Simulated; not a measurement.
# Rb3Cl6Sc, r2SCAN: a self-consistent calculation at fixed positions

Program: an electronic-structure code (development build), plane waves with its own PAW datasets. The cell is strained, with displaced atoms. It was generated, and needn't be a real material.

## Input

Lengths are in Å, energies in eV and positions fractional. Keys for the starting density, mixing and convergence are left out.

```yaml
crystal:
  lattice:
    - [-0.089749, 5.3204, 5.394119]
    - [5.202856, -0.073442, 5.377811]
    - [5.338785, 5.440021, -0.20937]
  atoms:
    - { symbol: Rb, position: [0.23585, 0.237781, 0.278993] }
    - { symbol: Rb, position: [0.714243, 0.727788, 0.749781] }
    - { symbol: Rb, position: [0.523065, 0.497338, 0.497291] }
    - { symbol: Cl, position: [0.235983, 0.764724, 0.755613] }
    - { symbol: Cl, position: [0.759101, 0.270792, 0.741582] }
    - { symbol: Cl, position: [0.779374, 0.223193, 0.231167] }
    - { symbol: Cl, position: [0.236236, 0.782938, 0.229741] }
    - { symbol: Cl, position: [0.743879, 0.788375, 0.234135] }
    - { symbol: Cl, position: [0.226663, 0.233302, 0.77256] }
    - { symbol: Sc, position: [0.035696, 0.965687, 0.005292] }
kpoints:
  mp_grid: { grid: [3, 3, 3], shift: [0.0, 0.0, 0.0] }
magnetization:
  spin_polarized: false
scf:
  occupations: { method: fermi_dirac }
  lower_state_search: "off"
hamiltonian:
  pseudopotentials: { kind: paw }
  xc: r2scan
basis:
  ecutwfc: 500
```

## Result

- Free energy: -18497.7956 eV per cell, -1849.7796 eV per atom (its zero depends on the PAW datasets)
- Energy extrapolated to zero smearing: -18497.7956 eV per cell
- Valence electrons: 80
- k-points at the start of the run: 14
- Spin: not polarised

Electrons near each atom are the smooth valence density's integral over a sphere (radii in Å: Rb 1.40, Cl 1.28, Sc 1.40). The spheres may overlap, only waves up to 11 Å⁻¹ are summed, and the values aren't ionic charges.

| Atom | Electrons |
|---|---|
| Rb 1 | 7.42 |
| Rb 2 | 7.43 |
| Rb 3 | 7.62 |
| Cl 4 | 6.28 |
| Cl 5 | 6.26 |
| Cl 6 | 6.25 |
| Cl 7 | 6.29 |
| Cl 8 | 6.25 |
| Cl 9 | 6.24 |
| Sc 10 | 9.48 |

Long-wave Fourier components of the smooth valence density, as its integral over the cell times exp(-iG·r), in electrons:

| h k l | d, Å | Re | Im |
|---|---|---|---|
| 0 0 1 | 6.420 | 3.47 | -0.20 |
| 1 0 0 | 6.237 | 3.98 | -0.96 |
| 0 1 0 | 6.208 | 5.38 | 1.43 |
| 1 1 1 | 6.100 | 7.60 | 0.88 |
| 1 1 0 | 5.484 | 14.4 | -6.70 |
| 1 0 1 | 5.414 | 13.6 | -4.45 |
| 0 1 1 | 5.312 | 13.7 | -1.28 |
| 0 1 -1 | 3.923 | 14.6 | 6.87 |
| 1 0 -1 | 3.897 | 14.1 | -0.58 |
| 1 1 2 | 3.806 | 13.7 | -1.29 |
| 2 1 1 | 3.787 | 12.9 | -0.55 |
| 1 -1 0 | 3.778 | 13.6 | -2.93 |
| 1 2 1 | 3.739 | 13.4 | 1.44 |
| 1 1 -1 | 3.368 | -0.21 | 0.64 |

This state isn't known to be the ground state.
